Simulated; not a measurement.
# NI2O, r2SCAN: a self-consistent calculation at fixed positions

Program: an electronic-structure code (development build), plane waves with its own PAW datasets. The system is an isolated atom, molecule or cluster in a periodic box.

## Input

Lengths are in Å, energies in eV and positions fractional. Keys for the starting density, mixing and convergence are left out.

```yaml
crystal:
  lattice:
    - [11.122325, 0.0, 0.0]
    - [0.0, 11.122325, 0.0]
    - [0.0, 0.0, 11.122325]
  atoms:
    - { symbol: "N", position: [0.5, 0.5, 0.5] }
    - { symbol: I, position: [0.669945686, 0.5, 0.569816545] }
    - { symbol: I, position: [0.415027157, 0.647177281, 0.569816545] }
    - { symbol: O, position: [0.451863165, 0.416624556, 0.539550842] }
kpoints:
  mp_grid: { grid: [1, 1, 1], shift: [0.0, 0.0, 0.0] }
magnetization:
  spin_polarized: false
scf:
  occupations: { method: cold, width: 0.0111 }
  lower_state_search: "off"
hamiltonian:
  pseudopotentials: { kind: paw }
  xc: r2scan
total_charge: -1
basis:
  ecutwfc: 500
```

## Result

- Free energy: -16007.0163 eV per cell, -4001.7541 eV per atom (its zero depends on the PAW datasets)
- Energy extrapolated to zero smearing: -16007.0163 eV per cell
- Valence electrons: 46
- k-points at the start of the run: 1
- Spin: not polarised

Electrons near each atom are the smooth valence density's integral over a sphere (radii in Å: N 1.02, I 1.40, O 0.95). The spheres may overlap, only waves up to 11 Å⁻¹ are summed, and the values aren't ionic charges.

| Atom | Electrons |
|---|---|
| N 1 | 5.90 |
| I 2 | 15.25 |
| I 3 | 15.25 |
| O 4 | 6.20 |

Long-wave Fourier components of the smooth valence density, as its integral over the cell times exp(-iG·r), in electrons:

| h k l | d, Å | Re | Im |
|---|---|---|---|
| 0 0 1 | 11.122 | -40.6 | 15.5 |
| 0 1 0 | 11.122 | -36.5 | 10.2 |
| 1 0 0 | 11.122 | -32.7 | 4.28 |
| 0 1 1 | 7.865 | 27.7 | -20.5 |
| 0 1 -1 | 7.865 | 37.0 | 3.39 |
| 1 0 1 | 7.865 | 27.1 | -13.9 |
| 1 0 -1 | 7.865 | 31.2 | 6.81 |
| 1 1 0 | 7.865 | 30.7 | -15.5 |
| 1 -1 0 | 7.865 | 19.6 | 0.55 |
| 1 1 1 | 6.421 | -20.3 | 23.0 |
| 1 1 -1 | 6.421 | -34.3 | 3.17 |
| 1 -1 1 | 6.421 | -18.3 | 4.77 |
| 1 -1 -1 | 6.421 | -17.4 | -5.50 |
| 0 0 2 | 5.561 | 27.6 | -24.7 |

This state isn't known to be the ground state.
